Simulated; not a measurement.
# Mg4Sb4Ba2, PBE: a self-consistent calculation at fixed positions

Program: an electronic-structure code (development build), plane waves with its own PAW datasets. The cell is a crystal's, with a point defect. It was generated, and needn't be a real material.

## Input

Lengths are in Å, energies in eV and positions fractional. Keys for the starting density, mixing and convergence are left out.

```yaml
crystal:
  lattice:
    - [7.4374, 4.163544, 0.076136]
    - [-2.469884, 4.147524, 0.020342]
    - [2.53113, 4.222772, 8.335068]
  atoms:
    - { symbol: Mg, position: [0.358702, 0.748334, 0.642061] }
    - { symbol: Mg, position: [0.873036, 0.238312, 0.620481] }
    - { symbol: Sb, position: [0.157209, 0.804857, 0.366232] }
    - { symbol: Mg, position: [0.610127, 0.294112, 0.413809] }
    - { symbol: Sb, position: [0.02413, 0.380564, 0.268506] }
    - { symbol: Mg, position: [0.56422, 0.873846, 0.252895] }
    - { symbol: Sb, position: [0.489148, 0.12207, 0.755289] }
    - { symbol: Sb, position: [0.000968, 0.630099, 0.673215] }
    - { symbol: Ba, position: [0.990317, 0.948449, 0.028125] }
    - { symbol: Ba, position: [0.518282, 0.522904, 0.976746] }
kpoints:
  mp_grid: { grid: [3, 4, 2], shift: [0.0, 0.0, 0.5] }
magnetization:
  spin_polarized: false
scf:
  occupations: { method: fermi_dirac }
  lower_state_search: "off"
hamiltonian:
  pseudopotentials: { kind: paw }
  xc: pbe
basis:
  ecutwfc: 420
```

## Result

- Free energy: -45534.0563 eV per cell, -4553.4056 eV per atom (its zero depends on the PAW datasets)
- Energy extrapolated to zero smearing: -45533.9695 eV per cell
- Valence electrons: 120
- k-points at the start of the run: 12
- Spin: not polarised

Electrons near each atom are the smooth valence density's integral over a sphere (radii in Å: Mg 1.40, Sb 1.40, Ba 1.40). The spheres may overlap, only waves up to 11 Å⁻¹ are summed, and the values aren't ionic charges.

| Atom | Electrons |
|---|---|
| Mg 1 | 8.82 |
| Mg 2 | 9.03 |
| Sb 3 | 13.16 |
| Mg 4 | 8.84 |
| Sb 5 | 13.18 |
| Mg 6 | 8.90 |
| Sb 7 | 13.24 |
| Sb 8 | 13.37 |
| Ba 9 | 7.36 |
| Ba 10 | 7.38 |

Long-wave Fourier components of the smooth valence density, as its integral over the cell times exp(-iG·r), in electrons:

| h k l | d, Å | Re | Im |
|---|---|---|---|
| 0 0 1 | 8.286 | -21.1 | 1.29 |
| 1 0 1 | 7.633 | -9.91 | -7.21 |
| 1 0 0 | 7.522 | 5.76 | -3.89 |
| 1 0 2 | 4.674 | 3.89 | -6.37 |
| 0 1 1 | 4.644 | 5.67 | 0.43 |
| 0 1 0 | 4.622 | -0.32 | 4.07 |
| 1 0 -1 | 4.597 | -5.60 | 11.5 |
| 2 0 1 | 4.260 | -26.6 | 8.65 |
| 1 -1 0 | 4.248 | -36.1 | -6.53 |
| 1 1 1 | 4.151 | -18.1 | -1.99 |
| 0 0 2 | 4.143 | -24.9 | -3.63 |
| 2 0 2 | 3.817 | 11.4 | -3.71 |
| 1 -1 1 | 3.782 | 39.7 | -0.76 |
| 1 -1 -1 | 3.778 | 15.5 | 11.6 |

This state isn't known to be the ground state.
